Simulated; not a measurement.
# Ba4N2, PBE: a self-consistent calculation at fixed positions

Program: an electronic-structure code (development build), plane waves with its own PAW datasets. The cell is a known structure type with other elements put in, at an estimated volume. It was generated, and needn't be a real material.

## Input

Lengths are in Å, energies in eV and positions fractional. Keys for the starting density, mixing and convergence are left out.

```yaml
crystal:
  lattice:
    - [0.0, 4.957547, 0.0]
    - [4.957547, 0.0, 0.0]
    - [2.478773, 2.478773, -8.388208]
  atoms:
    - { symbol: Ba, position: [0.5, 0.0, 0.0] }
    - { symbol: Ba, position: [0.0, 0.5, 0.0] }
    - { symbol: Ba, position: [0.325, 0.325, 0.35] }
    - { symbol: Ba, position: [0.675, 0.675, 0.65] }
    - { symbol: "N", position: [0.136, 0.136, 0.728] }
    - { symbol: "N", position: [0.864, 0.864, 0.272] }
kpoints:
  mp_grid: { grid: [4, 4, 2], shift: [0.0, 0.0, 0.5] }
magnetization:
  spin_polarized: false
scf:
  occupations: { method: fermi_dirac }
  lower_state_search: "off"
hamiltonian:
  pseudopotentials: { kind: paw }
  xc: pbe
basis:
  ecutwfc: 420
```

## Result

- Free energy: -24563.8731 eV per cell, -4093.9788 eV per atom (its zero depends on the PAW datasets)
- Energy extrapolated to zero smearing: -24563.8109 eV per cell
- Valence electrons: 50
- k-points at the start of the run: 10
- Spin: not polarised

Electrons near each atom are the smooth valence density's integral over a sphere (radii in Å: Ba 1.40, N 1.02). The spheres may overlap, only waves up to 11 Å⁻¹ are summed, and the values aren't ionic charges.

| Atom | Electrons |
|---|---|
| Ba 1 | 7.43 |
| Ba 2 | 7.43 |
| Ba 3 | 7.33 |
| Ba 4 | 7.33 |
| N 5 | 4.35 |
| N 6 | 4.35 |

Long-wave Fourier components of the smooth valence density, as its integral over the cell times exp(-iG·r), in electrons:

| h k l | d, Å | Re | Im |
|---|---|---|---|
| 0 0 1 | 8.388 | 5.74 | 0.00 |
| 0 1 0 | 4.754 | 0.35 | 0.00 |
| 0 1 1 | 4.754 | 0.35 | 0.00 |
| 1 0 0 | 4.754 | 0.35 | 0.00 |
| 1 0 1 | 4.754 | 0.35 | 0.00 |
| 0 0 2 | 4.194 | -0.76 | 0.00 |
| 0 1 -1 | 3.710 | 2.28 | 0.00 |
| 1 0 -1 | 3.710 | 2.28 | 0.00 |
| 0 1 2 | 3.710 | 2.28 | 0.00 |
| 1 0 2 | 3.710 | 2.28 | 0.00 |
| 1 1 1 | 3.506 | 8.07 | 0.00 |
| 1 -1 0 | 3.506 | 8.07 | 0.00 |
| 1 1 2 | 3.234 | -13.2 | 0.00 |
| 1 1 0 | 3.234 | -13.2 | 0.00 |

This state isn't known to be the ground state.
